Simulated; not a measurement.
# MnI2, r2SCAN: a self-consistent calculation at fixed positions

Program: an electronic-structure code (development build), plane waves with its own PAW datasets. The cell matches entry 9009110 of the Crystallography Open Database, at 0.993 times its volume per atom.

## Input

Lengths are in Å, energies in eV and positions fractional. Keys for the starting density, mixing and convergence are left out.

```yaml
crystal:
  lattice:
    - [4.150696, 0.0, 0.0]
    - [-2.075348, 3.594613, 0.0]
    - [0.0, 0.0, 6.804747]
  atoms:
    - { symbol: Mn, position: [0.0, 0.0, 0.0] }
    - { symbol: I, position: [0.33333, 0.66667, 0.25] }
    - { symbol: I, position: [0.66667, 0.33333, 0.75] }
kpoints:
  mp_grid: { grid: [5, 5, 3], shift: [0.0, 0.0, 0.5] }
magnetization:
  spin_polarized: false
scf:
  occupations: { method: fermi_dirac }
  lower_state_search: "off"
hamiltonian:
  pseudopotentials: { kind: paw }
  xc: r2scan
basis:
  ecutwfc: 500
```

## Result

- Free energy: -18958.7998 eV per cell, -6319.5999 eV per atom (its zero depends on the PAW datasets)
- Energy extrapolated to zero smearing: -18958.6837 eV per cell
- Valence electrons: 49
- k-points at the start of the run: 12
- Spin: not polarised

Electrons near each atom are the smooth valence density's integral over a sphere (radii in Å: Mn 1.40, I 1.40). The spheres may overlap, only waves up to 11 Å⁻¹ are summed, and the values aren't ionic charges.

| Atom | Electrons |
|---|---|
| Mn 1 | 13.87 |
| I 2 | 15.05 |
| I 3 | 15.05 |

Long-wave Fourier components of the smooth valence density, as its integral over the cell times exp(-iG·r), in electrons:

| h k l | d, Å | Re | Im |
|---|---|---|---|
| 0 0 1 | 6.805 | 13.7 | 0.00 |
| 0 1 0 | 3.595 | -0.21 | 0.00 |
| 1 0 0 | 3.595 | -0.21 | 0.00 |
| 1 -1 0 | 3.595 | -0.21 | 0.00 |
| 0 0 2 | 3.402 | -11.2 | 0.00 |
| 0 1 1 | 3.178 | 29.0 | 0.00 |
| 0 1 -1 | 3.178 | -7.67 | 0.00 |
| 1 0 1 | 3.178 | -7.67 | 0.00 |
| 1 0 -1 | 3.178 | 29.0 | 0.00 |
| 1 -1 1 | 3.178 | 29.0 | 0.00 |
| 1 -1 -1 | 3.178 | -7.67 | 0.00 |
| 0 1 2 | 2.471 | 17.4 | 0.00 |
| 0 1 -2 | 2.471 | 17.4 | 0.00 |
| 1 0 2 | 2.471 | 17.4 | 0.00 |

This state isn't known to be the ground state.
